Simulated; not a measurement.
# F2Si4, PBE: a self-consistent calculation at fixed positions

Program: an electronic-structure code (development build), plane waves with its own PAW datasets. The cell is a known structure type with other elements put in, then strained and with its atoms displaced. It was generated, and needn't be a real material.

## Input

Lengths are in Å, energies in eV and positions fractional. Keys for the starting density, mixing and convergence are left out.

```yaml
crystal:
  lattice:
    - [3.054603, -0.009988, 0.002231]
    - [-0.013639, 4.234117, -0.005659]
    - [0.00362, -0.006723, 5.002569]
  atoms:
    - { symbol: F, position: [0.999435, 0.030509, 0.995014] }
    - { symbol: F, position: [0.464021, 0.500299, 0.507268] }
    - { symbol: Si, position: [0.026964, 0.258329, 0.368107] }
    - { symbol: Si, position: [0.485513, 0.280891, 0.852049] }
    - { symbol: Si, position: [0.986631, 0.814975, 0.652904] }
    - { symbol: Si, position: [0.534916, 0.734015, 0.151411] }
kpoints:
  mp_grid: { grid: [6, 4, 4], shift: [0.0, 0.5, 0.0] }
magnetization:
  spin_polarized: false
scf:
  occupations: { method: fermi_dirac }
  lower_state_search: "off"
hamiltonian:
  pseudopotentials: { kind: paw }
  xc: pbe
basis:
  ecutwfc: 420
```

## Result

- Free energy: -4148.6300 eV per cell, -691.4383 eV per atom (its zero depends on the PAW datasets)
- Energy extrapolated to zero smearing: -4148.5977 eV per cell
- Valence electrons: 30
- k-points at the start of the run: 48
- Spin: not polarised

Electrons near each atom are the smooth valence density's integral over a sphere (radii in Å: F 0.96, Si 1.40). The spheres may overlap, only waves up to 11 Å⁻¹ are summed, and the values aren't ionic charges.

| Atom | Electrons |
|---|---|
| F 1 | 6.91 |
| F 2 | 6.93 |
| Si 3 | 3.97 |
| Si 4 | 3.86 |
| Si 5 | 3.74 |
| Si 6 | 3.58 |

Long-wave Fourier components of the smooth valence density, as its integral over the cell times exp(-iG·r), in electrons:

| h k l | d, Å | Re | Im |
|---|---|---|---|
| 0 0 1 | 5.003 | -0.18 | 0.65 |
| 0 1 0 | 4.234 | 0.01 | -1.25 |
| 0 1 -1 | 3.236 | 9.94 | -1.15 |
| 0 1 1 | 3.228 | 10.3 | -0.56 |
| 1 0 0 | 3.055 | 0.17 | -1.09 |
| 1 0 1 | 2.609 | 8.10 | 1.13 |
| 1 0 -1 | 2.605 | 7.94 | 1.19 |
| 0 0 2 | 2.501 | 8.84 | -0.15 |
| 1 -1 0 | 2.485 | 9.73 | 2.00 |
| 1 1 0 | 2.470 | 9.16 | 0.10 |
| 1 -1 1 | 2.228 | 0.58 | 0.21 |
| 1 -1 -1 | 2.223 | -0.52 | -0.57 |
| 1 1 -1 | 2.215 | 0.68 | -2.19 |
| 1 1 1 | 2.214 | -0.60 | -1.30 |

This state isn't known to be the ground state.
